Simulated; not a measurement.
# Ho2O4C4, a composed functional: a self-consistent calculation at fixed positions

Program: an electronic-structure code (development build), plane waves with its own PAW datasets. The cell is a known structure type with other elements put in, at an estimated volume. It was generated, and needn't be a real material.

## Input

Lengths are in Å, energies in eV and positions fractional. Keys for the starting density, mixing and convergence are left out.

```yaml
crystal:
  lattice:
    - [5.455147, 0.0, 0.0]
    - [0.0, 5.455147, 0.0]
    - [0.0, 0.0, 3.611403]
  atoms:
    - { symbol: Ho, position: [0.0, 0.0, 0.0] }
    - { symbol: Ho, position: [0.5, 0.5, 0.0] }
    - { symbol: O, position: [0.3626, 0.8626, 0.5] }
    - { symbol: O, position: [0.1374, 0.3626, 0.5] }
    - { symbol: O, position: [0.6374, 0.1374, 0.5] }
    - { symbol: O, position: [0.8626, 0.6374, 0.5] }
    - { symbol: C, position: [0.162, 0.662, 0.5] }
    - { symbol: C, position: [0.338, 0.162, 0.5] }
    - { symbol: C, position: [0.838, 0.338, 0.5] }
    - { symbol: C, position: [0.662, 0.838, 0.5] }
kpoints:
  mp_grid: { grid: [4, 4, 5], shift: [0.5, 0.5, 0.5] }
magnetization:
  spin_polarized: false
scf:
  occupations: { method: cold, width: 0.0145 }
  lower_state_search: "off"
hamiltonian:
  pseudopotentials: { kind: paw }
  xc:
    exchange: { pbe: { weight: 1.0, kappa: 0.798, mu: 0.2056 } }
    correlation: lyp
basis:
  ecutwfc: 420
```

## Result

- Free energy: -25825.7564 eV per cell, -2582.5756 eV per atom (its zero depends on the PAW datasets)
- Energy extrapolated to zero smearing: -25825.7569 eV per cell
- Valence electrons: 82
- k-points at the start of the run: 9
- Spin: not polarised

Electrons near each atom are the smooth valence density's integral over a sphere (radii in Å: Ho 1.40, O 0.95, C 1.06). The spheres may overlap, only waves up to 11 Å⁻¹ are summed, and the values aren't ionic charges.

| Atom | Electrons |
|---|---|
| Ho 1 | 19.05 |
| Ho 2 | 19.05 |
| O 3 | 5.76 |
| O 4 | 5.76 |
| O 5 | 5.76 |
| O 6 | 5.76 |
| C 7 | 3.98 |
| C 8 | 3.98 |
| C 9 | 3.98 |
| C 10 | 3.98 |

Long-wave Fourier components of the smooth valence density, as its integral over the cell times exp(-iG·r), in electrons:

| h k l | d, Å | Re | Im |
|---|---|---|---|
| 1 1 0 | 3.857 | 20.1 | 0.00 |
| 1 -1 0 | 3.857 | 20.1 | 0.00 |
| 0 0 1 | 3.611 | 0.96 | 0.00 |
| 0 2 0 | 2.728 | 19.1 | 0.00 |
| 2 0 0 | 2.728 | 19.1 | 0.00 |
| 1 1 1 | 2.636 | 33.4 | 0.00 |
| 1 1 -1 | 2.636 | 33.4 | 0.00 |
| 1 -1 1 | 2.636 | 33.4 | 0.00 |
| 1 -1 -1 | 2.636 | 33.4 | 0.00 |
| 1 2 0 | 2.440 | 5.49 | 0.00 |
| 1 -2 0 | 2.440 | -5.49 | 0.00 |
| 2 1 0 | 2.440 | -5.49 | 0.00 |
| 2 -1 0 | 2.440 | 5.49 | 0.00 |
| 0 2 1 | 2.176 | 25.4 | 0.00 |

This state isn't known to be the ground state.
